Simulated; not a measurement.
# O6NdNbBa2, PBE: a self-consistent calculation at fixed positions

Program: an electronic-structure code (development build), plane waves with its own PAW datasets. The cell is disordered. It was generated, and needn't be a real material.

## Input

Lengths are in Å, energies in eV and positions fractional. Keys for the starting density, mixing and convergence are left out.

```yaml
crystal:
  lattice:
    - [5.434483, 1.800941, -0.206108]
    - [0.361431, 5.468931, -0.813421]
    - [0.080573, -1.063875, 5.944725]
  atoms:
    - { symbol: O, position: [0.411451, 0.896927, 0.969988] }
    - { symbol: O, position: [0.532774, 0.272658, 0.429547] }
    - { symbol: O, position: [0.197994, 0.532444, 0.977283] }
    - { symbol: O, position: [0.442912, 0.465693, 0.155871] }
    - { symbol: Nd, position: [0.727241, 0.74616, 0.248441] }
    - { symbol: O, position: [0.333806, 0.220771, 0.155514] }
    - { symbol: O, position: [0.709933, 0.189057, 0.870138] }
    - { symbol: Nb, position: [0.010992, 0.067663, 0.128694] }
    - { symbol: Ba, position: [0.237432, 0.781374, 0.562253] }
    - { symbol: Ba, position: [0.863474, 0.458451, 0.672731] }
kpoints:
  mp_grid: { grid: [4, 4, 3], shift: [0.0, 0.0, 0.0] }
magnetization:
  spin_polarized: false
scf:
  occupations: { method: tetrahedron }
  lower_state_search: "off"
hamiltonian:
  pseudopotentials: { kind: paw }
  xc: pbe
basis:
  ecutwfc: 420
```

## Result

- Free energy: -27173.3050 eV per cell, -2717.3305 eV per atom (its zero depends on the PAW datasets)
- Valence electrons: 83
- k-points at the start of the run: 26
- Spin: not polarised

Electrons near each atom are the smooth valence density's integral over a sphere (radii in Å: O 0.95, Nd 1.40, Nb 1.40, Ba 1.40). The spheres may overlap, only waves up to 11 Å⁻¹ are summed, and the values aren't ionic charges.

| Atom | Electrons |
|---|---|
| O 1 | 5.55 |
| O 2 | 5.48 |
| O 3 | 5.43 |
| O 4 | 5.45 |
| Nd 5 | 11.62 |
| O 6 | 5.43 |
| O 7 | 5.43 |
| Nb 8 | 11.13 |
| Ba 9 | 7.51 |
| Ba 10 | 7.52 |

Long-wave Fourier components of the smooth valence density, as its integral over the cell times exp(-iG·r), in electrons:

| h k l | d, Å | Re | Im |
|---|---|---|---|
| 0 0 1 | 5.721 | 13.4 | -15.1 |
| 1 0 0 | 5.299 | -3.83 | 0.05 |
| 0 1 0 | 4.875 | -0.18 | -1.99 |
| 1 1 0 | 4.526 | 5.37 | 1.07 |
| 0 1 -1 | 4.460 | 4.83 | 0.26 |
| 1 1 -1 | 4.078 | -3.64 | -5.01 |
| 1 0 1 | 3.983 | 0.79 | -1.17 |
| 1 0 -1 | 3.799 | 1.33 | -10.1 |
| 0 1 1 | 3.244 | 5.16 | -6.08 |
| 1 1 1 | 3.185 | 2.82 | 4.41 |
| 1 -1 0 | 3.063 | 2.94 | -1.57 |
| 1 -1 1 | 2.993 | 3.43 | -14.7 |
| 0 1 -2 | 2.892 | 1.46 | -1.50 |
| 0 0 2 | 2.860 | 1.19 | -8.10 |

This state isn't known to be the ground state.
